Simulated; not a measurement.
# Hg2Lu2, r2SCAN: a self-consistent calculation at fixed positions

Program: an electronic-structure code (development build), plane waves with its own PAW datasets. The cell is strained, with displaced atoms. It was generated, and needn't be a real material.

## Input

Lengths are in Å, energies in eV and positions fractional. Keys for the starting density, mixing and convergence are left out.

```yaml
crystal:
  lattice:
    - [7.390472, -0.011584, -0.225381]
    - [-0.005792, 3.372415, 0.05693]
    - [-0.11269, 0.05693, 3.577115]
  atoms:
    - { symbol: Hg, position: [0.987082, 0.012059, 0.993796] }
    - { symbol: Hg, position: [0.518517, 0.040449, 0.991674] }
    - { symbol: Lu, position: [0.253071, 0.518983, 0.499996] }
    - { symbol: Lu, position: [0.755766, 0.502398, 0.489037] }
kpoints:
  mp_grid: { grid: [3, 5, 5], shift: [0.0, 0.5, 0.5] }
magnetization:
  spin_polarized: false
scf:
  occupations: { method: methfessel_paxton, width: 0.2127 }
  lower_state_search: "off"
hamiltonian:
  pseudopotentials: { kind: paw }
  xc: r2scan
basis:
  ecutwfc: 500
```

## Result

- Free energy: -57144.7957 eV per cell, -14286.1989 eV per atom (its zero depends on the PAW datasets)
- Energy extrapolated to zero smearing: -57144.7970 eV per cell
- Valence electrons: 90
- k-points at the start of the run: 38
- Spin: not polarised

Electrons near each atom are the smooth valence density's integral over a sphere (radii in Å: Hg 1.40, Lu 1.40). The spheres may overlap, only waves up to 11 Å⁻¹ are summed, and the values aren't ionic charges.

| Atom | Electrons |
|---|---|
| Hg 1 | 18.84 |
| Hg 2 | 18.83 |
| Lu 3 | 22.81 |
| Lu 4 | 22.92 |

Long-wave Fourier components of the smooth valence density, as its integral over the cell times exp(-iG·r), in electrons:

| h k l | d, Å | Re | Im |
|---|---|---|---|
| 1 0 0 | 7.380 | 0.45 | 3.63 |
| 2 0 0 | 3.690 | -9.57 | 1.12 |
| 0 0 1 | 3.571 | -9.07 | 0.01 |
| 0 1 0 | 3.371 | -9.40 | -2.06 |
| 1 0 -1 | 3.295 | -1.37 | 2.90 |
| 1 0 1 | 3.139 | 0.85 | 2.37 |
| 1 -1 0 | 3.068 | -2.14 | 0.11 |
| 1 1 0 | 3.064 | 2.37 | 4.52 |
| 2 0 -1 | 2.649 | 53.2 | -4.60 |
| 0 1 1 | 2.492 | 50.8 | -3.46 |
| 2 -1 0 | 2.491 | 50.7 | 3.03 |
| 2 0 1 | 2.490 | 50.6 | -0.42 |
| 2 1 0 | 2.487 | 49.5 | -7.66 |
| 3 0 0 | 2.460 | -0.45 | 6.02 |

This state isn't known to be the ground state.
